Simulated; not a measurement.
# Sn2ZnNa6, PBE: a self-consistent calculation at fixed positions

Program: an electronic-structure code (development build), plane waves with its own PAW datasets. The cell is strained, with displaced atoms. It was generated, and needn't be a real material.

## Input

Lengths are in Å, energies in eV and positions fractional. Keys for the starting density, mixing and convergence are left out.

```yaml
crystal:
  lattice:
    - [0.004514, 5.386609, -0.025209]
    - [4.90327, -2.689149, 0.009843]
    - [1.27835, 0.043561, -9.026049]
  atoms:
    - { symbol: Sn, position: [0.160886, 0.268011, 0.760172] }
    - { symbol: Sn, position: [0.894103, 0.756423, 0.237071] }
    - { symbol: Zn, position: [0.021071, 0.030045, 0.975689] }
    - { symbol: Na, position: [0.492937, 0.946477, 0.732972] }
    - { symbol: Na, position: [0.540882, 0.057587, 0.299208] }
    - { symbol: Na, position: [0.295687, 0.583362, 0.084402] }
    - { symbol: Na, position: [0.690131, 0.39963, 0.917915] }
    - { symbol: Na, position: [0.212459, 0.376256, 0.404493] }
    - { symbol: Na, position: [0.806513, 0.637141, 0.610272] }
kpoints:
  mp_grid: { grid: [4, 4, 2], shift: [0.5, 0.0, 0.5] }
magnetization:
  spin_polarized: false
scf:
  occupations: { method: fermi_dirac }
  lower_state_search: "off"
hamiltonian:
  pseudopotentials: { kind: paw }
  xc: pbe
basis:
  ecutwfc: 420
```

## Result

- Free energy: -24286.1995 eV per cell, -2698.4666 eV per atom (its zero depends on the PAW datasets)
- Energy extrapolated to zero smearing: -24286.1851 eV per cell
- Valence electrons: 94
- k-points at the start of the run: 16
- Spin: not polarised

Electrons near each atom are the smooth valence density's integral over a sphere (radii in Å: Sn 1.40, Zn 1.40, Na 1.40). The spheres may overlap, only waves up to 11 Å⁻¹ are summed, and the values aren't ionic charges.

| Atom | Electrons |
|---|---|
| Sn 1 | 12.55 |
| Sn 2 | 12.29 |
| Zn 3 | 11.58 |
| Na 4 | 8.29 |
| Na 5 | 8.27 |
| Na 6 | 8.30 |
| Na 7 | 8.32 |
| Na 8 | 8.25 |
| Na 9 | 8.25 |

Long-wave Fourier components of the smooth valence density, as its integral over the cell times exp(-iG·r), in electrons:

| h k l | d, Å | Re | Im |
|---|---|---|---|
| 0 0 1 | 9.025 | 10.9 | 2.59 |
| 0 1 0 | 4.857 | 0.25 | -2.31 |
| 1 0 0 | 4.711 | 9.12 | -2.81 |
| 1 -1 0 | 4.710 | 15.0 | 0.37 |
| 0 1 1 | 4.553 | 18.4 | -1.39 |
| 0 0 2 | 4.513 | -13.9 | 4.94 |
| 1 0 1 | 4.314 | 8.17 | -2.73 |
| 1 -1 -1 | 4.282 | 7.17 | -2.96 |
| 1 -1 1 | 4.076 | 2.32 | 2.98 |
| 1 0 -1 | 4.051 | 4.02 | -0.12 |
| 0 1 -1 | 4.046 | -9.38 | -2.16 |
| 0 1 2 | 3.566 | 10.4 | 2.14 |
| 1 0 2 | 3.391 | 10.3 | -2.97 |
| 1 -1 -2 | 3.361 | 9.19 | 1.16 |

This state isn't known to be the ground state.
